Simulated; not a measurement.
# Cd2C2O6CeZn2Mg, r2SCAN: a self-consistent calculation at fixed positions

Program: an electronic-structure code (development build), plane waves with its own PAW datasets. The cell is a stack of two films. It was generated, and needn't be a real material.

## Input

Lengths are in Å, energies in eV and positions fractional. Keys for the starting density, mixing and convergence are left out.

```yaml
crystal:
  lattice:
    - [4.948052, 0.018165, 0.009957]
    - [2.492217, 4.95845, 0.034896]
    - [0.017983, 0.053942, 8.636309]
  atoms:
    - { symbol: Cd, position: [0.258275, 0.025341, 0.330435] }
    - { symbol: Cd, position: [0.974849, 0.632515, 0.077747] }
    - { symbol: C, position: [0.904998, 0.739921, 0.438288] }
    - { symbol: C, position: [0.600004, 0.311951, 0.187973] }
    - { symbol: O, position: [0.423089, 0.720517, 0.45335] }
    - { symbol: O, position: [0.625414, 0.825041, 0.210999] }
    - { symbol: O, position: [0.144106, 0.829417, 0.19486] }
    - { symbol: O, position: [0.11316, 0.338342, 0.197676] }
    - { symbol: O, position: [0.917099, 0.224278, 0.448809] }
    - { symbol: O, position: [0.389683, 0.242831, 0.450382] }
    - { symbol: Ce, position: [0.05498, 0.042042, 0.819748] }
    - { symbol: Zn, position: [0.374155, 0.367493, 0.903584] }
    - { symbol: Zn, position: [0.712272, 0.686949, 0.726143] }
    - { symbol: Mg, position: [0.362607, 0.370091, 0.617598] }
kpoints:
  mp_grid: { grid: [4, 4, 2], shift: [0.0, 0.5, 0.0] }
magnetization:
  spin_polarized: false
scf:
  occupations: { method: fermi_dirac }
  lower_state_search: standard
hamiltonian:
  pseudopotentials: { kind: paw }
  xc: r2scan
basis:
  ecutwfc: 500
```

## Result

- Free energy: -35584.2432 eV per cell, -2541.7317 eV per atom (its zero depends on the PAW datasets)
- Energy extrapolated to zero smearing: -35584.0476 eV per cell
- Valence electrons: 130
- k-points at the start of the run: 16
- Spin: not polarised

Electrons near each atom are the smooth valence density's integral over a sphere (radii in Å: Cd 1.40, C 1.06, O 0.95, Ce 1.40, Zn 1.40, Mg 1.40). The spheres may overlap, only waves up to 11 Å⁻¹ are summed, and the values aren't ionic charges.

| Atom | Electrons |
|---|---|
| Cd 1 | 20.53 |
| Cd 2 | 19.78 |
| C 3 | 2.80 |
| C 4 | 2.79 |
| O 5 | 5.54 |
| O 6 | 5.60 |
| O 7 | 5.67 |
| O 8 | 5.75 |
| O 9 | 5.49 |
| O 10 | 5.74 |
| Ce 11 | 9.21 |
| Zn 12 | 11.34 |
| Zn 13 | 11.03 |
| Mg 14 | 10.23 |

Long-wave Fourier components of the smooth valence density, as its integral over the cell times exp(-iG·r), in electrons:

| h k l | d, Å | Re | Im |
|---|---|---|---|
| 0 0 1 | 8.636 | -0.80 | -18.7 |
| 0 1 0 | 4.949 | -2.95 | 3.17 |
| 1 1 0 | 4.439 | -20.8 | -0.27 |
| 1 0 0 | 4.413 | 6.67 | -23.3 |
| 0 0 2 | 4.318 | -9.19 | 4.24 |
| 0 1 1 | 4.317 | -9.24 | -4.22 |
| 0 1 -1 | 4.271 | -20.6 | 25.5 |
| 1 1 1 | 3.962 | -18.8 | 26.2 |
| 1 1 -1 | 3.933 | 4.76 | 12.3 |
| 1 0 -1 | 3.933 | 31.4 | 18.1 |
| 1 0 1 | 3.927 | 3.71 | -4.56 |
| 0 1 2 | 3.274 | 0.68 | 16.4 |
| 0 1 -2 | 3.234 | -32.9 | -30.1 |
| 1 1 2 | 3.109 | 21.7 | 34.3 |

This state isn't known to be the ground state.
